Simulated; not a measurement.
# Au2Br6Cs2, r2SCAN: a self-consistent calculation at fixed positions

Program: an electronic-structure code (development build), plane waves with its own PAW datasets. The cell matches entry 2206091 of the Crystallography Open Database, at 1.007 times its volume per atom.

## Input

Lengths are in Å, energies in eV and positions fractional. Keys for the starting density, mixing and convergence are left out.

```yaml
crystal:
  lattice:
    - [0.0, 7.777504, 0.0]
    - [7.777504, 0.0, 0.0]
    - [3.888752, 3.888752, -5.667288]
  atoms:
    - { symbol: Au, position: [0.0, 0.0, 0.0] }
    - { symbol: Au, position: [0.5, 0.5, 0.0] }
    - { symbol: Br, position: [0.222, 0.222, 0.0] }
    - { symbol: Br, position: [0.222, 0.778, 0.0] }
    - { symbol: Br, position: [0.778, 0.778, 0.0] }
    - { symbol: Br, position: [0.778, 0.222, 0.0] }
    - { symbol: Br, position: [0.7122, 0.7122, 0.5756] }
    - { symbol: Br, position: [0.2878, 0.2878, 0.4244] }
    - { symbol: Cs, position: [0.75, 0.25, 0.5] }
    - { symbol: Cs, position: [0.25, 0.75, 0.5] }
kpoints:
  mp_grid: { grid: [3, 3, 3], shift: [0.0, 0.0, 0.0] }
magnetization:
  spin_polarized: false
scf:
  occupations: { method: fermi_dirac, width: 0.0644 }
  lower_state_search: "off"
hamiltonian:
  pseudopotentials: { kind: paw }
  xc: r2scan
basis:
  ecutwfc: 500
```

## Result

- Free energy: -54466.3971 eV per cell, -5446.6397 eV per atom (its zero depends on the PAW datasets)
- Energy extrapolated to zero smearing: -54466.3971 eV per cell
- Valence electrons: 98
- k-points at the start of the run: 6
- Spin: not polarised

Electrons near each atom are the smooth valence density's integral over a sphere (radii in Å: Au 1.40, Br 1.40, Cs 1.40). The spheres may overlap, only waves up to 11 Å⁻¹ are summed, and the values aren't ionic charges.

| Atom | Electrons |
|---|---|
| Au 1 | 17.96 |
| Au 2 | 17.86 |
| Br 3 | 6.13 |
| Br 4 | 6.13 |
| Br 5 | 6.13 |
| Br 6 | 6.13 |
| Br 7 | 6.17 |
| Br 8 | 6.17 |
| Cs 9 | 6.67 |
| Cs 10 | 6.67 |

Long-wave Fourier components of the smooth valence density, as its integral over the cell times exp(-iG·r), in electrons:

| h k l | d, Å | Re | Im |
|---|---|---|---|
| 0 1 0 | 6.413 | 1.24 | 0.00 |
| 0 1 1 | 6.413 | 1.24 | 0.00 |
| 1 0 0 | 6.413 | 1.24 | 0.00 |
| 1 0 1 | 6.413 | 1.24 | 0.00 |
| 0 0 1 | 5.667 | 32.2 | 0.00 |
| 1 1 1 | 5.500 | 31.5 | 0.00 |
| 1 -1 0 | 5.500 | 31.5 | 0.00 |
| 1 1 0 | 3.947 | 30.2 | 0.00 |
| 1 1 2 | 3.947 | 30.2 | 0.00 |
| 1 -1 1 | 3.947 | 30.2 | 0.00 |
| 1 -1 -1 | 3.947 | 30.2 | 0.00 |
| 0 2 1 | 3.889 | 29.6 | 0.00 |
| 2 0 1 | 3.889 | 29.6 | 0.00 |
| 0 1 2 | 3.398 | 6.98 | 0.00 |

This state isn't known to be the ground state.
